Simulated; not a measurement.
# K2OsRu6, PBE: a self-consistent calculation at fixed positions

Program: an electronic-structure code (development build), plane waves with its own PAW datasets. The cell is disordered. It was generated, and needn't be a real material.

## Input

Lengths are in Å, energies in eV and positions fractional. Keys for the starting density, mixing and convergence are left out.

```yaml
crystal:
  lattice:
    - [5.192786, -0.74933, -0.763717]
    - [-0.14032, 6.554534, -0.859769]
    - [0.071489, -0.505775, 4.804025]
  atoms:
    - { symbol: K, position: [0.179648, 0.059787, 0.064535] }
    - { symbol: K, position: [0.710466, 0.285594, 0.969919] }
    - { symbol: Os, position: [0.206477, 0.67152, 0.687447] }
    - { symbol: Ru, position: [0.684659, 0.816716, 0.894355] }
    - { symbol: Ru, position: [0.187821, 0.557706, 0.138365] }
    - { symbol: Ru, position: [0.458479, 0.947802, 0.512672] }
    - { symbol: Ru, position: [0.883843, 0.777178, 0.363634] }
    - { symbol: Ru, position: [0.223324, 0.294823, 0.656016] }
    - { symbol: Ru, position: [0.555464, 0.508879, 0.469993] }
kpoints:
  mp_grid: { grid: [4, 3, 4], shift: [0.0, 0.5, 0.0] }
magnetization:
  spin_polarized: false
scf:
  occupations: { method: fermi_dirac }
  lower_state_search: "off"
hamiltonian:
  pseudopotentials: { kind: paw }
  xc: pbe
basis:
  ecutwfc: 420
```

## Result

- Free energy: -49720.3113 eV per cell, -5524.4790 eV per atom (its zero depends on the PAW datasets)
- Energy extrapolated to zero smearing: -49720.1035 eV per cell
- Valence electrons: 130
- k-points at the start of the run: 26
- Spin: not polarised

Electrons near each atom are the smooth valence density's integral over a sphere (radii in Å: K 1.40, Os 1.40, Ru 1.40). The spheres may overlap, only waves up to 11 Å⁻¹ are summed, and the values aren't ionic charges.

| Atom | Electrons |
|---|---|
| K 1 | 8.21 |
| K 2 | 8.13 |
| Os 3 | 15.24 |
| Ru 4 | 15.27 |
| Ru 5 | 15.37 |
| Ru 6 | 15.20 |
| Ru 7 | 15.34 |
| Ru 8 | 15.20 |
| Ru 9 | 15.39 |

Long-wave Fourier components of the smooth valence density, as its integral over the cell times exp(-iG·r), in electrons:

| h k l | d, Å | Re | Im |
|---|---|---|---|
| 0 1 0 | 6.331 | -10.9 | 25.6 |
| 1 0 0 | 5.186 | -8.72 | -15.4 |
| 0 0 1 | 4.643 | -14.3 | 7.83 |
| 1 -1 0 | 4.407 | 7.56 | 8.36 |
| 0 1 -1 | 4.300 | -2.03 | -9.59 |
| 1 0 -1 | 3.756 | 5.81 | 15.2 |
| 1 1 0 | 3.707 | -13.8 | 13.3 |
| 0 1 1 | 3.359 | 8.32 | -3.06 |
| 1 1 -1 | 3.348 | -1.57 | 8.41 |
| 1 -1 1 | 3.274 | -17.6 | 5.52 |
| 1 0 1 | 3.223 | 19.5 | -1.83 |
| 0 2 0 | 3.165 | -5.34 | 5.38 |
| 1 -1 -1 | 3.124 | 4.47 | 10.3 |
| 0 2 -1 | 2.993 | 0.59 | 11.0 |

This state isn't known to be the ground state.
